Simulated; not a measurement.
# Co4Nb4B8, PBE: a self-consistent calculation at fixed positions

Program: an electronic-structure code (development build), plane waves with its own PAW datasets. The cell is a known structure type with other elements put in, at an estimated volume. It was generated, and needn't be a real material.

## Input

Lengths are in Å, energies in eV and positions fractional. Keys for the starting density, mixing and convergence are left out.

```yaml
crystal:
  lattice:
    - [5.957672, 0.0, 0.0]
    - [0.0, 3.061184, 0.0]
    - [0.0, 0.0, 8.058291]
  atoms:
    - { symbol: Co, position: [0.008, 0.25, 0.618] }
    - { symbol: Co, position: [0.492, 0.75, 0.118] }
    - { symbol: Co, position: [0.508, 0.25, 0.882] }
    - { symbol: Co, position: [0.992, 0.75, 0.382] }
    - { symbol: Nb, position: [0.135, 0.25, 0.13] }
    - { symbol: Nb, position: [0.365, 0.75, 0.63] }
    - { symbol: Nb, position: [0.635, 0.25, 0.37] }
    - { symbol: Nb, position: [0.865, 0.75, 0.87] }
    - { symbol: B, position: [0.175, 0.25, 0.84] }
    - { symbol: B, position: [0.325, 0.75, 0.34] }
    - { symbol: B, position: [0.675, 0.25, 0.66] }
    - { symbol: B, position: [0.825, 0.75, 0.16] }
    - { symbol: B, position: [0.242, 0.25, 0.404] }
    - { symbol: B, position: [0.258, 0.75, 0.904] }
    - { symbol: B, position: [0.742, 0.25, 0.096] }
    - { symbol: B, position: [0.758, 0.75, 0.596] }
kpoints:
  mp_grid: { grid: [3, 6, 3], shift: [0.5, 0.5, 0.0] }
magnetization:
  spin_polarized: false
scf:
  occupations: { method: fermi_dirac, width: 0.015 }
  lower_state_search: "off"
hamiltonian:
  pseudopotentials: { kind: paw }
  xc: pbe
basis:
  ecutwfc: 420
```

## Result

- Free energy: -39969.4831 eV per cell, -2498.0927 eV per atom (its zero depends on the PAW datasets)
- Energy extrapolated to zero smearing: -39969.4793 eV per cell
- Valence electrons: 144
- k-points at the start of the run: 12
- Spin: not polarised

Electrons near each atom are the smooth valence density's integral over a sphere (radii in Å: Co 1.39, Nb 1.40, B 1.15). The spheres may overlap, only waves up to 11 Å⁻¹ are summed, and the values aren't ionic charges.

| Atom | Electrons |
|---|---|
| Co 1 | 17.67 |
| Co 2 | 17.67 |
| Co 3 | 17.67 |
| Co 4 | 17.67 |
| Nb 5 | 11.75 |
| Nb 6 | 11.75 |
| Nb 7 | 11.75 |
| Nb 8 | 11.75 |
| B 9 | 3.56 |
| B 10 | 3.56 |
| B 11 | 3.56 |
| B 12 | 3.56 |
| B 13 | 3.50 |
| B 14 | 3.50 |
| B 15 | 3.50 |
| B 16 | 3.50 |

Long-wave Fourier components of the smooth valence density, as its integral over the cell times exp(-iG·r), in electrons:

| h k l | d, Å | Re | Im |
|---|---|---|---|
| 1 0 1 | 4.791 | -24.5 | 0.00 |
| 1 0 -1 | 4.791 | -24.5 | 0.00 |
| 0 0 2 | 4.029 | 2.16 | 0.00 |
| 1 0 2 | 3.337 | -14.0 | 0.00 |
| 1 0 -2 | 3.337 | 14.0 | 0.00 |
| 2 0 0 | 2.979 | 37.9 | 0.00 |
| 0 1 1 | 2.862 | 16.1 | 0.00 |
| 0 1 -1 | 2.862 | -16.1 | 0.00 |
| 2 0 1 | 2.794 | -11.5 | 0.00 |
| 2 0 -1 | 2.794 | 11.5 | 0.00 |
| 1 1 1 | 2.579 | -8.27 | 0.00 |
| 1 1 -1 | 2.579 | -8.27 | 0.00 |
| 1 -1 1 | 2.579 | 8.27 | 0.00 |
| 1 -1 -1 | 2.579 | 8.27 | 0.00 |

This state isn't known to be the ground state.
